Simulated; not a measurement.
# In3Pb3Dy3, a composed functional: a self-consistent calculation at fixed positions

Program: an electronic-structure code (development build), plane waves with its own PAW datasets. The cell is a known structure type with other elements put in, then strained and with its atoms displaced. It was generated, and needn't be a real material.

## Input

Lengths are in Å, energies in eV and positions fractional. Keys for the starting density, mixing and convergence are left out.

```yaml
crystal:
  lattice:
    - [8.250242, 0.030068, 0.074859]
    - [-4.099081, 7.220691, -0.123317]
    - [0.038893, -0.051525, 4.279143]
  atoms:
    - { symbol: In, position: [0.249941, 0.005541, 0.989297] }
    - { symbol: In, position: [0.744951, 0.741052, 0.993739] }
    - { symbol: In, position: [0.00731, 0.245837, 0.976577] }
    - { symbol: Pb, position: [0.991889, 0.994407, 0.501266] }
    - { symbol: Pb, position: [0.323193, 0.662863, 0.966624] }
    - { symbol: Pb, position: [0.66296, 0.339643, 0.990919] }
    - { symbol: Dy, position: [0.585187, 0.995453, 0.514556] }
    - { symbol: Dy, position: [0.412581, 0.408635, 0.485243] }
    - { symbol: Dy, position: [0.996003, 0.584664, 0.509639] }
kpoints:
  mp_grid: { grid: [3, 3, 4], shift: [0.5, 0.0, 0.5] }
magnetization:
  spin_polarized: false
scf:
  occupations: { method: fermi_dirac }
  lower_state_search: standard
hamiltonian:
  pseudopotentials: { kind: paw }
  xc: { exchange: r2scan, correlation: pbe }
basis:
  ecutwfc: 500
```

## Result

- Free energy: -84430.3971 eV per cell, -9381.1552 eV per atom (its zero depends on the PAW datasets)
- Energy extrapolated to zero smearing: -84429.8625 eV per cell
- Valence electrons: 141
- k-points at the start of the run: 18
- Spin: not polarised

Electrons near each atom are the smooth valence density's integral over a sphere (radii in Å: In 1.40, Pb 1.40, Dy 1.40). The spheres may overlap, only waves up to 11 Å⁻¹ are summed, and the values aren't ionic charges.

| Atom | Electrons |
|---|---|
| In 1 | 11.45 |
| In 2 | 11.45 |
| In 3 | 11.46 |
| Pb 4 | 12.21 |
| Pb 5 | 12.19 |
| Pb 6 | 12.20 |
| Dy 7 | 17.75 |
| Dy 8 | 17.77 |
| Dy 9 | 17.77 |

Long-wave Fourier components of the smooth valence density, as its integral over the cell times exp(-iG·r), in electrons:

| h k l | d, Å | Re | Im |
|---|---|---|---|
| 0 1 0 | 7.234 | -2.17 | -0.01 |
| 1 0 0 | 7.190 | -1.27 | -0.20 |
| 1 -1 0 | 7.143 | 0.53 | -1.09 |
| 0 0 1 | 4.278 | -7.16 | 6.14 |
| 1 1 0 | 4.177 | -0.28 | 10.1 |
| 1 -2 0 | 4.150 | 2.01 | 13.4 |
| 2 -1 0 | 4.125 | 2.19 | -8.26 |
| 0 1 -1 | 3.721 | 1.51 | -1.66 |
| 1 -1 1 | 3.716 | -0.20 | -4.69 |
| 1 0 1 | 3.683 | 1.11 | -0.14 |
| 1 0 -1 | 3.670 | 0.78 | -2.38 |
| 0 1 1 | 3.644 | -1.27 | 0.54 |
| 1 -1 -1 | 3.626 | 4.01 | 3.10 |
| 0 2 0 | 3.617 | 19.0 | 0.06 |

This state isn't known to be the ground state.
